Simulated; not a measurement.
# Mn4Pt4Eu4, r2SCAN: a self-consistent calculation at fixed positions

Program: an electronic-structure code (development build), plane waves with its own PAW datasets. The cell is a known structure type with other elements put in, at an estimated volume. It was generated, and needn't be a real material.

## Input

Lengths are in Å, energies in eV and positions fractional. Keys for the starting density, mixing and convergence are left out.

```yaml
crystal:
  lattice:
    - [7.122966, 0.0, 0.0]
    - [0.0, 4.199867, 0.0]
    - [0.0, 0.0, 8.247896]
  atoms:
    - { symbol: Mn, position: [0.14035, 0.25, 0.06277] }
    - { symbol: Mn, position: [0.35965, 0.75, 0.56277] }
    - { symbol: Mn, position: [0.64035, 0.25, 0.43723] }
    - { symbol: Mn, position: [0.85965, 0.75, 0.93723] }
    - { symbol: Pt, position: [0.2651, 0.25, 0.37271] }
    - { symbol: Pt, position: [0.2349, 0.75, 0.87271] }
    - { symbol: Pt, position: [0.7651, 0.25, 0.12729] }
    - { symbol: Pt, position: [0.7349, 0.75, 0.62729] }
    - { symbol: Eu, position: [0.033, 0.25, 0.68027] }
    - { symbol: Eu, position: [0.467, 0.75, 0.18027] }
    - { symbol: Eu, position: [0.533, 0.25, 0.81973] }
    - { symbol: Eu, position: [0.967, 0.75, 0.31973] }
kpoints:
  mp_grid: { grid: [3, 4, 3], shift: [0.0, 0.5, 0.0] }
magnetization:
  spin_polarized: false
scf:
  occupations: { method: fermi_dirac }
  lower_state_search: standard
hamiltonian:
  pseudopotentials: { kind: paw }
  xc: r2scan
basis:
  ecutwfc: 500
```

## Result

- Free energy: -100853.5355 eV per cell, -8404.4613 eV per atom (its zero depends on the PAW datasets)
- Energy extrapolated to zero smearing: -100853.0110 eV per cell
- Valence electrons: 200
- k-points at the start of the run: 18 (the crystal's symmetry wasn't imposed)
- Spin: not polarised

Electrons near each atom are the smooth valence density's integral over a sphere (radii in Å: Mn 1.40, Pt 1.40, Eu 1.40). The spheres may overlap, only waves up to 11 Å⁻¹ are summed, and the values aren't ionic charges.

| Atom | Electrons |
|---|---|
| Mn 1 | 14.26 |
| Mn 2 | 14.26 |
| Mn 3 | 14.26 |
| Mn 4 | 14.26 |
| Pt 5 | 17.06 |
| Pt 6 | 17.06 |
| Pt 7 | 17.06 |
| Pt 8 | 17.06 |
| Eu 9 | 14.74 |
| Eu 10 | 14.74 |
| Eu 11 | 14.74 |
| Eu 12 | 14.74 |

Long-wave Fourier components of the smooth valence density, as its integral over the cell times exp(-iG·r), in electrons:

| h k l | d, Å | Re | Im |
|---|---|---|---|
| 1 0 1 | 5.391 | 12.2 | 0.00 |
| 1 0 -1 | 5.391 | 12.2 | 0.00 |
| 0 0 2 | 4.124 | 1.64 | 0.00 |
| 0 1 1 | 3.743 | -13.9 | 0.00 |
| 0 1 -1 | 3.743 | 13.9 | 0.00 |
| 1 0 2 | 3.569 | 17.9 | 0.00 |
| 1 0 -2 | 3.569 | -17.9 | 0.00 |
| 2 0 0 | 3.562 | -17.8 | 0.00 |
| 1 1 1 | 3.313 | 5.19 | 0.00 |
| 1 1 -1 | 3.313 | 5.19 | 0.00 |
| 1 -1 1 | 3.313 | -5.18 | 0.00 |
| 1 -1 -1 | 3.313 | -5.18 | 0.00 |
| 2 0 1 | 3.270 | 4.80 | 0.00 |
| 2 0 -1 | 3.270 | -4.80 | 0.00 |

This state isn't known to be the ground state.
